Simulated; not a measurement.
# Li2I2Si2O6, PBE: a self-consistent calculation at fixed positions

Program: an electronic-structure code (development build), plane waves with its own PAW datasets. The cell is a known structure type with other elements put in, then strained and with its atoms displaced. It was generated, and needn't be a real material.

## Input

Lengths are in Å, energies in eV and positions fractional. Keys for the starting density, mixing and convergence are left out.

```yaml
crystal:
  lattice:
    - [5.853025, 0.002324, -0.005508]
    - [2.87466, 5.137544, 0.044123]
    - [2.29753, 1.931803, 6.825861]
  atoms:
    - { symbol: Li, position: [0.739536, 0.129978, 0.15719] }
    - { symbol: Li, position: [0.264422, 0.866872, 0.846023] }
    - { symbol: I, position: [0.36474, 0.727164, 0.340631] }
    - { symbol: I, position: [0.632624, 0.274001, 0.648825] }
    - { symbol: Si, position: [0.075398, 0.404925, 0.269311] }
    - { symbol: Si, position: [0.923584, 0.591608, 0.736607] }
    - { symbol: O, position: [0.135379, 0.6891, 0.207775] }
    - { symbol: O, position: [0.87376, 0.312453, 0.79286] }
    - { symbol: O, position: [0.332198, 0.089302, 0.260686] }
    - { symbol: O, position: [0.671685, 0.900844, 0.746398] }
    - { symbol: O, position: [0.252576, 0.57793, 0.664359] }
    - { symbol: O, position: [0.749997, 0.415904, 0.339717] }
kpoints:
  mp_grid: { grid: [4, 4, 3], shift: [0.0, 0.0, 0.0] }
magnetization:
  spin_polarized: false
scf:
  occupations: { method: fermi_dirac }
  lower_state_search: "off"
hamiltonian:
  pseudopotentials: { kind: paw }
  xc: pbe
basis:
  ecutwfc: 420
```

## Result

- Free energy: -20099.4020 eV per cell, -1674.9502 eV per atom (its zero depends on the PAW datasets)
- Energy extrapolated to zero smearing: -20099.3149 eV per cell
- Valence electrons: 84
- k-points at the start of the run: 26
- Spin: not polarised

Electrons near each atom are the smooth valence density's integral over a sphere (radii in Å: Li 1.40, I 1.40, Si 1.40, O 0.95). The spheres may overlap, only waves up to 11 Å⁻¹ are summed, and the values aren't ionic charges.

| Atom | Electrons |
|---|---|
| Li 1 | 2.31 |
| Li 2 | 2.31 |
| I 3 | 15.52 |
| I 4 | 15.44 |
| Si 5 | 4.69 |
| Si 6 | 4.94 |
| O 7 | 5.73 |
| O 8 | 5.73 |
| O 9 | 5.80 |
| O 10 | 5.79 |
| O 11 | 5.74 |
| O 12 | 5.75 |

Long-wave Fourier components of the smooth valence density, as its integral over the cell times exp(-iG·r), in electrons:

| h k l | d, Å | Re | Im |
|---|---|---|---|
| 0 0 1 | 6.810 | -18.2 | -0.46 |
| 1 0 0 | 5.050 | -12.2 | -0.29 |
| 0 1 0 | 4.930 | -9.41 | 0.08 |
| 1 1 1 | 4.843 | -25.1 | -1.36 |
| 0 1 1 | 4.664 | 23.3 | 0.64 |
| 1 1 0 | 4.639 | 20.8 | -0.25 |
| 1 0 1 | 4.380 | -10.4 | 0.03 |
| 1 0 -1 | 3.795 | 30.6 | -0.72 |
| 0 1 -1 | 3.548 | -7.19 | 1.37 |
| 1 1 2 | 3.494 | 24.3 | -0.04 |
| 0 0 2 | 3.405 | -33.7 | 0.14 |
| 1 1 -1 | 3.272 | 1.13 | 0.47 |
| 0 1 2 | 3.263 | -11.8 | -1.21 |
| 1 0 2 | 3.041 | 9.11 | 1.62 |

This state isn't known to be the ground state.
